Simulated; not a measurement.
# Ge2Ru2TbCe2Si2Os2, r2SCAN: a self-consistent calculation at fixed positions

Program: an electronic-structure code (development build), plane waves with its own PAW datasets. The cell is a stack of two films. It was generated, and needn't be a real material.

## Input

Lengths are in Å, energies in eV and positions fractional. Keys for the starting density, mixing and convergence are left out.

```yaml
crystal:
  lattice:
    - [4.325374, 0.024146, -0.015788]
    - [-0.024146, -4.228759, 0.013041]
    - [-0.047123, -0.038924, 12.483249]
  atoms:
    - { symbol: Ge, position: [0.086802, 0.597739, 0.247162] }
    - { symbol: Ge, position: [0.09203, 0.602514, 0.045838] }
    - { symbol: Ru, position: [0.075049, 0.088762, 0.340704] }
    - { symbol: Ru, position: [0.578755, 0.573715, 0.344134] }
    - { symbol: Tb, position: [0.580582, 0.103627, 0.150119] }
    - { symbol: Ce, position: [0.242691, 0.38042, 0.526235] }
    - { symbol: Ce, position: [0.750464, 0.893311, 0.88135] }
    - { symbol: Si, position: [0.232612, 0.414053, 0.8005] }
    - { symbol: Si, position: [0.724749, 0.863511, 0.613419] }
    - { symbol: Os, position: [0.201235, 0.878169, 0.705635] }
    - { symbol: Os, position: [0.740821, 0.375412, 0.703227] }
kpoints:
  mp_grid: { grid: [4, 4, 2], shift: [0.0, 0.5, 0.0] }
magnetization:
  spin_polarized: false
scf:
  occupations: { method: fermi_dirac }
hamiltonian:
  pseudopotentials: { kind: paw }
  xc: r2scan
basis:
  ecutwfc: 500
```

## Result

- Free energy: -67595.3226 eV per cell, -6145.0293 eV per atom (its zero depends on the PAW datasets)
- Energy extrapolated to zero smearing: -67595.0994 eV per cell
- Valence electrons: 143
- k-points at the start of the run: 16
- Spin: not polarised

Electrons near each atom are the smooth valence density's integral over a sphere (radii in Å: Ge 1.40, Ru 1.40, Tb 1.40, Ce 1.40, Si 1.40, Os 1.40). The spheres may overlap, only waves up to 11 Å⁻¹ are summed, and the values aren't ionic charges.

| Atom | Electrons |
|---|---|
| Ge 1 | 13.49 |
| Ge 2 | 12.98 |
| Ru 3 | 15.18 |
| Ru 4 | 15.10 |
| Tb 5 | 16.71 |
| Ce 6 | 9.43 |
| Ce 7 | 9.36 |
| Si 8 | 3.85 |
| Si 9 | 3.90 |
| Os 10 | 15.18 |
| Os 11 | 15.14 |

Long-wave Fourier components of the smooth valence density, as its integral over the cell times exp(-iG·r), in electrons:

| h k l | d, Å | Re | Im |
|---|---|---|---|
| 0 0 1 | 12.483 | -6.19 | -13.2 |
| 0 0 2 | 6.241 | -34.3 | -7.07 |
| 1 0 0 | 4.325 | 10.2 | -4.49 |
| 0 1 0 | 4.229 | -7.59 | 3.67 |
| 0 0 3 | 4.161 | 24.2 | -11.9 |
| 1 0 -1 | 4.096 | 6.83 | 6.74 |
| 1 0 1 | 4.077 | -3.81 | 7.40 |
| 0 1 1 | 4.012 | 4.00 | 13.6 |
| 0 1 -1 | 3.998 | 6.91 | 3.28 |
| 1 0 -2 | 3.567 | 1.78 | -9.55 |
| 1 0 2 | 3.543 | -2.86 | -0.57 |
| 0 1 2 | 3.511 | -11.0 | -1.55 |
| 0 1 -2 | 3.491 | 1.88 | 0.98 |
| 0 0 4 | 3.121 | -3.15 | -2.63 |

This state isn't known to be the ground state.
